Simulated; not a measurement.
# As2F6, a composed functional: a self-consistent calculation at fixed positions

Program: an electronic-structure code (development build), plane waves with its own PAW datasets. The cell is a known structure type with other elements put in, at an estimated volume. It was generated, and needn't be a real material.

## Input

Lengths are in Å, energies in eV and positions fractional. Keys for the starting density, mixing and convergence are left out.

```yaml
crystal:
  lattice:
    - [2.38491, 3.594228, 0.0]
    - [2.38491, -3.594228, 0.0]
    - [0.0, 0.0, -6.995736]
  atoms:
    - { symbol: As, position: [0.2138, 0.7862, 0.75] }
    - { symbol: As, position: [0.7862, 0.2138, 0.25] }
    - { symbol: F, position: [0.6004, 0.7056, 0.75] }
    - { symbol: F, position: [0.7056, 0.6004, 0.25] }
    - { symbol: F, position: [0.0338, 0.4458, 0.9315] }
    - { symbol: F, position: [0.0338, 0.4458, 0.5685] }
    - { symbol: F, position: [0.4458, 0.0338, 0.0685] }
    - { symbol: F, position: [0.4458, 0.0338, 0.4315] }
kpoints:
  mp_grid: { grid: [5, 5, 3], shift: [0.0, 0.0, 0.0] }
magnetization:
  spin_polarized: false
scf:
  occupations: { method: fermi_dirac, width: 0.0311 }
  lower_state_search: "off"
hamiltonian:
  pseudopotentials: { kind: paw }
  xc: { exchange: slater, correlation: lda }
basis:
  ecutwfc: 420
```

## Result

- Free energy: -14309.2992 eV per cell, -1788.6624 eV per atom (its zero depends on the PAW datasets)
- Energy extrapolated to zero smearing: -14309.2992 eV per cell
- Valence electrons: 72
- k-points at the start of the run: 18
- Spin: not polarised

Electrons near each atom are the smooth valence density's integral over a sphere (radii in Å: As 1.40, F 0.96). The spheres may overlap, only waves up to 11 Å⁻¹ are summed, and the values aren't ionic charges.

| Atom | Electrons |
|---|---|
| As 1 | 14.37 |
| As 2 | 14.37 |
| F 3 | 6.68 |
| F 4 | 6.68 |
| F 5 | 6.67 |
| F 6 | 6.67 |
| F 7 | 6.67 |
| F 8 | 6.67 |

Long-wave Fourier components of the smooth valence density, as the integral over the cell of the density times exp(-iG·r), in electrons:

| h k l | d, Å | Re | Im |
|---|---|---|---|
| 0 1 0 | 3.974 | -1.06 | 2.75 |
| 1 0 0 | 3.974 | -1.06 | 2.75 |
| 1 -1 0 | 3.594 | -30.0 | 0.00 |
| 0 0 2 | 3.498 | -17.7 | 0.00 |
| 0 1 1 | 3.456 | -22.1 | -6.15 |
| 0 1 -1 | 3.456 | 22.1 | 6.15 |
| 1 0 1 | 3.456 | 22.1 | 6.15 |
| 1 0 -1 | 3.456 | -22.1 | -6.15 |
| 1 -1 1 | 3.197 | -2.79 | 0.00 |
| 1 -1 -1 | 3.197 | 2.79 | 0.00 |
| 0 1 2 | 2.626 | 1.40 | -11.2 |
| 0 1 -2 | 2.626 | 1.40 | -11.2 |
| 1 0 2 | 2.626 | 1.40 | -11.2 |
| 1 0 -2 | 2.626 | 1.40 | -11.2 |

This state isn't known to be the ground state.
